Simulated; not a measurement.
# Cr2F4, LDA: a self-consistent calculation at fixed positions

Program: an electronic-structure code (development build), plane waves with its own PAW datasets. The cell is a known structure type with other elements put in, at an estimated volume. It was generated, and needn't be a real material.

## Input

Lengths are in Å, energies in eV and positions fractional. Keys for the starting density, mixing and convergence are left out.

```yaml
crystal:
  lattice:
    - [4.87067334, 0.0, 0.0]
    - [0.0, 4.87067334, 0.0]
    - [0.0, 0.0, 3.20174529]
  atoms:
    - { symbol: Cr, position: [0.0, 0.0, 0.0], spin: 4.0 }
    - { symbol: Cr, position: [0.5, 0.5, 0.5], spin: 4.0 }
    - { symbol: F, position: [0.304, 0.304, 0.0] }
    - { symbol: F, position: [0.696, 0.696, 0.0] }
    - { symbol: F, position: [0.804, 0.196, 0.5] }
    - { symbol: F, position: [0.196, 0.804, 0.5] }
kpoints:
  mp_grid: { grid: [4, 4, 6], shift: [0.5, 0.5, 0.5] }
magnetization:
  spin_polarized: true
scf:
  occupations: { method: gaussian, width: 0.011 }
hamiltonian:
  pseudopotentials: { kind: paw }
  xc: lda
basis:
  ecutwfc: 420
```

## Result

- Free energy: -9821.7158 eV per cell, -1636.9526 eV per atom (its zero depends on the PAW datasets)
- Energy extrapolated to zero smearing: -9821.7158 eV per cell
- Valence electrons: 56
- k-points at the start of the run: 9
- Spin: collinear
- Total spin moment of the cell: about 8.0 μB

Electrons near each atom are the smooth valence density's integral over a sphere (radii in Å: Cr 1.40, F 0.96). The spheres may overlap, only waves up to 11 Å⁻¹ are summed, and the values aren't ionic charges. The spin moments are the program's own, from other spheres that don't overlap.

| Atom | Electrons | Spin moment, μB |
|---|---|---|
| Cr 1 | 13.28 | 3.21 |
| Cr 2 | 13.28 | 3.21 |
| F 3 | 6.70 | 0.04 |
| F 4 | 6.70 | 0.04 |
| F 5 | 6.70 | 0.04 |
| F 6 | 6.70 | 0.04 |

Long-wave Fourier components of the smooth valence density, as the integral over the cell of the density times exp(-iG·r), in electrons:

| h k l | d, Å | Re | Im |
|---|---|---|---|
| 1 1 0 | 3.444 | 22.7 | 0.00 |
| 1 -1 0 | 3.444 | 22.7 | 0.00 |
| 0 1 1 | 2.675 | 10.6 | 0.00 |
| 0 1 -1 | 2.675 | 10.6 | 0.00 |
| 1 0 1 | 2.675 | 10.6 | 0.00 |
| 1 0 -1 | 2.675 | 10.6 | 0.00 |
| 0 2 0 | 2.435 | 1.44 | 0.00 |
| 2 0 0 | 2.435 | 1.44 | 0.00 |
| 1 1 1 | 2.345 | -16.4 | 0.00 |
| 1 1 -1 | 2.345 | -16.4 | 0.00 |
| 1 -1 1 | 2.345 | 16.4 | 0.00 |
| 1 -1 -1 | 2.345 | 16.4 | 0.00 |
| 1 2 0 | 2.178 | 10.3 | 0.00 |
| 1 -2 0 | 2.178 | -10.3 | 0.00 |

This state isn't known to be the ground state.
